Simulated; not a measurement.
# Zn3Se3As, r2SCAN: a self-consistent calculation at fixed positions

Program: an electronic-structure code (development build), plane waves with its own PAW datasets. The cell is a known structure type with other elements put in, then strained and with its atoms displaced. It was generated, and needn't be a real material.

## Input

Lengths are in Å, energies in eV and positions fractional. Keys for the starting density, mixing and convergence are left out.

```yaml
crystal:
  lattice:
    - [4.616025, 2.632877, 2.200193]
    - [-4.639545, 2.643316, 2.236702]
    - [-0.00272, -5.292687, 2.238309]
  atoms:
    - { symbol: Zn, position: [0.188922, 0.200965, 0.556051] }
    - { symbol: Zn, position: [0.588175, 0.210942, 0.22798] }
    - { symbol: Zn, position: [0.193954, 0.603425, 0.194746] }
    - { symbol: Se, position: [0.626449, 0.630407, 0.015026] }
    - { symbol: Se, position: [0.046882, 0.662907, 0.662254] }
    - { symbol: Se, position: [0.635317, 0.022641, 0.66159] }
    - { symbol: As, position: [0.72455, 0.762138, 0.755861] }
kpoints:
  mp_grid: { grid: [4, 4, 4], shift: [0.0, 0.5, 0.5] }
magnetization:
  spin_polarized: false
scf:
  occupations: { method: fermi_dirac }
  lower_state_search: "off"
hamiltonian:
  pseudopotentials: { kind: paw }
  xc: r2scan
basis:
  ecutwfc: 500
```

## Result

- Free energy: -31269.4725 eV per cell, -4467.0675 eV per atom (its zero depends on the PAW datasets)
- Energy extrapolated to zero smearing: -31269.4154 eV per cell
- Valence electrons: 99
- k-points at the start of the run: 32
- Spin: not polarised

Electrons near each atom are the smooth valence density's integral over a sphere (radii in Å: Zn 1.40, Se 1.40, As 1.40). The spheres may overlap, only waves up to 11 Å⁻¹ are summed, and the values aren't ionic charges.

| Atom | Electrons |
|---|---|
| Zn 1 | 10.83 |
| Zn 2 | 10.84 |
| Zn 3 | 10.85 |
| Se 4 | 15.41 |
| Se 5 | 15.04 |
| Se 6 | 15.66 |
| As 7 | 15.48 |

Long-wave Fourier components of the smooth valence density, as its integral over the cell times exp(-iG·r), in electrons:

| h k l | d, Å | Re | Im |
|---|---|---|---|
| 0 1 0 | 5.137 | -4.52 | 18.9 |
| 0 0 1 | 5.120 | -5.03 | 18.4 |
| 1 0 0 | 5.098 | -8.86 | 14.8 |
| 1 -1 0 | 4.628 | -0.48 | 2.13 |
| 0 1 -1 | 4.595 | 2.47 | 1.66 |
| 1 0 -1 | 4.586 | 1.88 | 4.08 |
| 1 -1 -1 | 3.441 | 13.7 | -10.3 |
| 1 -1 1 | 3.425 | 5.23 | 11.5 |
| 1 1 -1 | 3.402 | 11.4 | 12.7 |
| 0 1 1 | 3.090 | -31.5 | 23.8 |
| 1 0 1 | 3.076 | -26.6 | 18.3 |
| 1 1 0 | 3.071 | -21.0 | 18.9 |
| 1 -2 0 | 2.766 | -0.53 | 0.55 |
| 0 2 -1 | 2.749 | 3.77 | -0.68 |

This state isn't known to be the ground state.
